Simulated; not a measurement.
# Ag4Ga4O8, r2SCAN: a self-consistent calculation at fixed positions

Program: an electronic-structure code (development build), plane waves with its own PAW datasets. The cell matches entry 1562113 of the Crystallography Open Database, at 1.038 times its volume per atom.

## Input

Lengths are in Å, energies in eV and positions fractional. Keys for the starting density, mixing and convergence are left out.

```yaml
crystal:
  lattice:
    - [5.632192, 0.0, 0.0]
    - [0.0, 7.238016, 0.0]
    - [0.0, 0.0, 5.538014]
  atoms:
    - { symbol: Ag, position: [0.4498, 0.1246, 0.4947] }
    - { symbol: Ag, position: [0.5502, 0.8754, 0.9947] }
    - { symbol: Ag, position: [0.0502, 0.6246, 0.9947] }
    - { symbol: Ag, position: [0.9498, 0.3754, 0.4947] }
    - { symbol: Ga, position: [0.0615, 0.1242, 0.996] }
    - { symbol: Ga, position: [0.9385, 0.8758, 0.496] }
    - { symbol: Ga, position: [0.4385, 0.6242, 0.496] }
    - { symbol: Ga, position: [0.5615, 0.3758, 0.996] }
    - { symbol: O, position: [0.3782, 0.1733, 0.9261] }
    - { symbol: O, position: [0.6218, 0.8267, 0.4261] }
    - { symbol: O, position: [0.1218, 0.6733, 0.4261] }
    - { symbol: O, position: [0.8782, 0.3267, 0.9261] }
    - { symbol: O, position: [0.0423, 0.0833, 0.3317] }
    - { symbol: O, position: [0.9577, 0.9167, 0.8317] }
    - { symbol: O, position: [0.4577, 0.5833, 0.8317] }
    - { symbol: O, position: [0.5423, 0.4167, 0.3317] }
kpoints:
  mp_grid: { grid: [3, 3, 3], shift: [0.5, 0.0, 0.0] }
magnetization:
  spin_polarized: false
scf:
  occupations: { method: fermi_dirac }
  lower_state_search: "off"
hamiltonian:
  pseudopotentials: { kind: paw }
  xc: r2scan
basis:
  ecutwfc: 500
```

## Result

- Free energy: -50125.9054 eV per cell, -3132.8691 eV per atom (its zero depends on the PAW datasets)
- Energy extrapolated to zero smearing: -50125.9037 eV per cell
- Valence electrons: 176
- k-points at the start of the run: 8
- Spin: not polarised

Electrons near each atom are the smooth valence density's integral over a sphere (radii in Å: Ag 1.40, Ga 1.40, O 0.95). The spheres may overlap, only waves up to 11 Å⁻¹ are summed, and the values aren't ionic charges.

| Atom | Electrons |
|---|---|
| Ag 1 | 17.89 |
| Ag 2 | 17.89 |
| Ag 3 | 17.89 |
| Ag 4 | 17.89 |
| Ga 5 | 13.18 |
| Ga 6 | 13.18 |
| Ga 7 | 13.18 |
| Ga 8 | 13.18 |
| O 9 | 5.74 |
| O 10 | 5.74 |
| O 11 | 5.74 |
| O 12 | 5.74 |
| O 13 | 5.72 |
| O 14 | 5.72 |
| O 15 | 5.72 |
| O 16 | 5.72 |

Long-wave Fourier components of the smooth valence density, as its integral over the cell times exp(-iG·r), in electrons:

| h k l | d, Å | Re | Im |
|---|---|---|---|
| 1 1 0 | 4.445 | -3.39 | 0.00 |
| 1 -1 0 | 4.445 | -3.39 | 0.00 |
| 0 1 1 | 4.398 | -1.55 | 2.42 |
| 0 1 -1 | 4.398 | 1.55 | 2.42 |
| 0 2 0 | 3.619 | -0.71 | 0.00 |
| 1 1 1 | 3.466 | -1.27 | -1.51 |
| 1 1 -1 | 3.466 | 1.27 | -1.51 |
| 1 -1 1 | 3.466 | -1.27 | -1.51 |
| 1 -1 -1 | 3.466 | 1.27 | -1.51 |
| 1 2 0 | 3.045 | -44.1 | 0.00 |
| 1 -2 0 | 3.045 | 44.1 | 0.00 |
| 2 0 0 | 2.816 | 79.7 | 0.00 |
| 0 0 2 | 2.769 | 83.4 | 33.4 |
| 1 2 1 | 2.668 | -14.3 | -59.8 |

This state isn't known to be the ground state.
